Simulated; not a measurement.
# TiCa, PBE0: a self-consistent calculation at fixed positions

Program: an electronic-structure code (development build), plane waves with its own PAW datasets. The cell is a known structure type with other elements put in, at an estimated volume. It was generated, and needn't be a real material.

## Input

Lengths are in Å, energies in eV and positions fractional. Keys for the starting density, mixing and convergence are left out.

```yaml
crystal:
  lattice:
    - [3.644311, 0.0, 0.0]
    - [0.0, 3.644311, 0.0]
    - [0.0, 0.0, 3.644311]
  atoms:
    - { symbol: Ti, position: [0.0, 0.0, 0.0], spin: 1.0 }
    - { symbol: Ca, position: [0.5, 0.5, 0.5] }
kpoints:
  mp_grid: { grid: [5, 5, 5], shift: [0, 0, 0] }
magnetization:
  spin_polarized: true
scf:
  occupations: { method: gaussian, width: 0.0684 }
hamiltonian:
  pseudopotentials: { kind: paw }
  xc: pbe0
basis:
  ecutwfc: 420
```

## Result

- Free energy: -4315.4195 eV per cell, -2157.7098 eV per atom (its zero depends on the PAW datasets)
- Energy extrapolated to zero smearing: -4315.4195 eV per cell
- Valence electrons: 22
- k-points at the start of the run: 10
- Spin: collinear
- Total spin moment of the cell: about 2.1 μB

Electrons near each atom are the smooth valence density's integral over a sphere (radii in Å: Ti 1.40, Ca 1.40). The spheres may overlap, only waves up to 11 Å⁻¹ are summed, and the values aren't ionic charges. The spin moments are the program's own, from other spheres that don't overlap.

| Atom | Electrons | Spin moment, μB |
|---|---|---|
| Ti 1 | 10.60 | 1.54 |
| Ca 2 | 8.57 | 0.10 |

Long-wave Fourier components of the smooth valence density, as its integral over the cell times exp(-iG·r), in electrons:

| h k l | d, Å | Re | Im |
|---|---|---|---|
| 0 0 1 | 3.644 | 1.81 | 0.00 |
| 0 1 0 | 3.644 | 1.84 | 0.00 |
| 1 0 0 | 3.644 | 1.80 | 0.00 |
| 0 1 1 | 2.577 | 11.1 | 0.00 |
| 0 1 -1 | 2.577 | 11.1 | 0.00 |
| 1 0 1 | 2.577 | 11.2 | 0.00 |
| 1 0 -1 | 2.577 | 11.2 | 0.00 |
| 1 1 0 | 2.577 | 11.1 | 0.00 |
| 1 -1 0 | 2.577 | 11.2 | 0.00 |
| 1 1 1 | 2.104 | 1.25 | 0.00 |
| 1 1 -1 | 2.104 | 1.26 | 0.00 |
| 1 -1 1 | 2.104 | 1.22 | 0.00 |
| 1 -1 -1 | 2.104 | 1.22 | 0.00 |
| 0 0 2 | 1.822 | 7.43 | 0.00 |

This state isn't known to be the ground state.
